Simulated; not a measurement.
# O2LiTa, PBEsol: a self-consistent calculation at fixed positions

Program: an electronic-structure code (development build), plane waves with its own PAW datasets. The cell is a known structure type with other elements put in, at an estimated volume. It was generated, and needn't be a real material.

## Input

Lengths are in Å, energies in eV and positions fractional. Keys for the starting density, mixing and convergence are left out.

```yaml
crystal:
  lattice:
    - [3.012889, 0.0, 0.0]
    - [-1.506445, 2.609239, 0.0]
    - [0.0, -1.739489, 4.995902]
  atoms:
    - { symbol: O, position: [0.2416, 0.4832, 0.7248] }
    - { symbol: O, position: [0.7584, 0.5168, 0.2752] }
    - { symbol: Li, position: [0.0, 0.0, 0.0] }
    - { symbol: Ta, position: [0.5, 0.0, 0.5] }
kpoints:
  mp_grid: { grid: [7, 7, 4], shift: [0.0, 0.5, 0.5] }
magnetization:
  spin_polarized: false
scf:
  occupations: { method: fermi_dirac }
  lower_state_search: "off"
hamiltonian:
  pseudopotentials: { kind: paw }
  xc: pbesol
basis:
  ecutwfc: 420
```

## Result

- Free energy: -11134.1683 eV per cell, -2783.5421 eV per atom (its zero depends on the PAW datasets)
- Energy extrapolated to zero smearing: -11134.1481 eV per cell
- Valence electrons: 28
- k-points at the start of the run: 56
- Spin: not polarised

Electrons near each atom are the smooth valence density's integral over a sphere (radii in Å: O 0.95, Li 1.40, Ta 1.40). The spheres may overlap, only waves up to 11 Å⁻¹ are summed, and the values aren't ionic charges.

| Atom | Electrons |
|---|---|
| O 1 | 5.81 |
| O 2 | 5.81 |
| Li 3 | 3.04 |
| Ta 4 | 11.99 |

Long-wave Fourier components of the smooth valence density, as its integral over the cell times exp(-iG·r), in electrons:

| h k l | d, Å | Re | Im |
|---|---|---|---|
| 0 0 1 | 4.996 | -9.19 | 0.00 |
| 0 1 -1 | 2.571 | -3.30 | 0.00 |
| 1 0 0 | 2.571 | -3.30 | 0.00 |
| 1 -1 0 | 2.571 | -3.30 | 0.00 |
| 0 0 2 | 2.498 | -0.52 | 0.00 |
| 0 1 0 | 2.464 | -0.88 | 0.00 |
| 1 0 -1 | 2.464 | -0.87 | 0.00 |
| 1 -1 1 | 2.464 | -0.87 | 0.00 |
| 0 1 -2 | 2.141 | 12.0 | 0.00 |
| 1 -1 -1 | 2.141 | 12.0 | 0.00 |
| 1 0 1 | 2.141 | 12.0 | 0.00 |
| 0 1 1 | 1.968 | -0.43 | 0.00 |
| 1 -1 2 | 1.968 | -0.43 | 0.00 |
| 1 0 -2 | 1.968 | -0.43 | 0.00 |

This state isn't known to be the ground state.
